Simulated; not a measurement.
# Pb10, a composed functional: a self-consistent calculation at fixed positions

Program: an electronic-structure code (development build), plane waves with its own PAW datasets. The cell matches entry 2310265 of the Crystallography Open Database, at 1.034 times its volume per atom.

## Input

Lengths are in Å, energies in eV and positions fractional. Keys for the starting density, mixing and convergence are left out.

```yaml
crystal:
  lattice:
    - [5.57163374, 0.0, 0.0]
    - [-2.78581687, 4.82517639, 0.0]
    - [0.0, 0.0, 40.84179435]
  atoms:
    - { symbol: Pb, position: [0.0, 0.0, 0.25] }
    - { symbol: Pb, position: [0.0, 0.0, 0.75] }
    - { symbol: Pb, position: [0.3333, 0.6667, 0.13] }
    - { symbol: Pb, position: [0.6666, 0.3333, 0.63] }
    - { symbol: Pb, position: [0.3333, 0.6667, 0.37] }
    - { symbol: Pb, position: [0.6667, 0.3334, 0.87] }
    - { symbol: Pb, position: [0.3333, 0.6667, 0.05] }
    - { symbol: Pb, position: [0.6666, 0.3333, 0.55] }
    - { symbol: Pb, position: [0.3333, 0.6667, 0.45] }
    - { symbol: Pb, position: [0.6667, 0.3334, 0.95] }
kpoints:
  mp_grid: { grid: [4, 4, 1], shift: [0.0, 0.0, 0.0] }
magnetization:
  spin_polarized: false
scf:
  occupations: { method: fermi_dirac }
  lower_state_search: "off"
hamiltonian:
  pseudopotentials: { kind: paw }
  xc:
    exchange: { pbe: { weight: 1.0, kappa: 1.231, mu: 0.2255 } }
    correlation: pbe
basis:
  ecutwfc: 420
```

## Result

- Free energy: -119261.0158 eV per cell, -11926.1016 eV per atom (its zero depends on the PAW datasets)
- Energy extrapolated to zero smearing: -119260.6109 eV per cell
- Valence electrons: 140
- k-points at the start of the run: 7
- Spin: not polarised

Electrons near each atom are the smooth valence density's integral over a sphere (radii in Å: Pb 1.40). The spheres may overlap, only waves up to 11 Å⁻¹ are summed, and the values aren't ionic charges.

| Atom | Electrons |
|---|---|
| Pb 1 | 11.79 |
| Pb 2 | 11.79 |
| Pb 3 | 11.84 |
| Pb 4 | 11.84 |
| Pb 5 | 11.84 |
| Pb 6 | 11.84 |
| Pb 7 | 11.84 |
| Pb 8 | 11.84 |
| Pb 9 | 11.84 |
| Pb 10 | 11.84 |

Long-wave Fourier components of the smooth valence density, as its integral over the cell times exp(-iG·r), in electrons:

| h k l | d, Å | Re | Im |
|---|---|---|---|
| 0 0 2 | 20.421 | 13.6 | 0.00 |
| 0 0 4 | 10.210 | -9.72 | 0.00 |
| 0 0 6 | 6.807 | -30.3 | 0.00 |
| 0 0 8 | 5.105 | 28.5 | 0.00 |
| 1 0 0 | 4.825 | -21.6 | -0.01 |
| 0 1 0 | 4.825 | -21.6 | 0.01 |
| 1 -1 0 | 4.825 | -21.6 | -0.01 |
| 1 0 1 | 4.792 | -38.0 | 0.00 |
| 1 0 -1 | 4.792 | 38.0 | 0.01 |
| 0 1 1 | 4.792 | 38.0 | 0.00 |
| 0 1 -1 | 4.792 | -38.0 | 0.01 |
| 1 -1 1 | 4.792 | 38.0 | 0.01 |
| 1 -1 -1 | 4.792 | -38.0 | -0.01 |
| 1 0 2 | 4.696 | -36.2 | 0.01 |

This state isn't known to be the ground state.
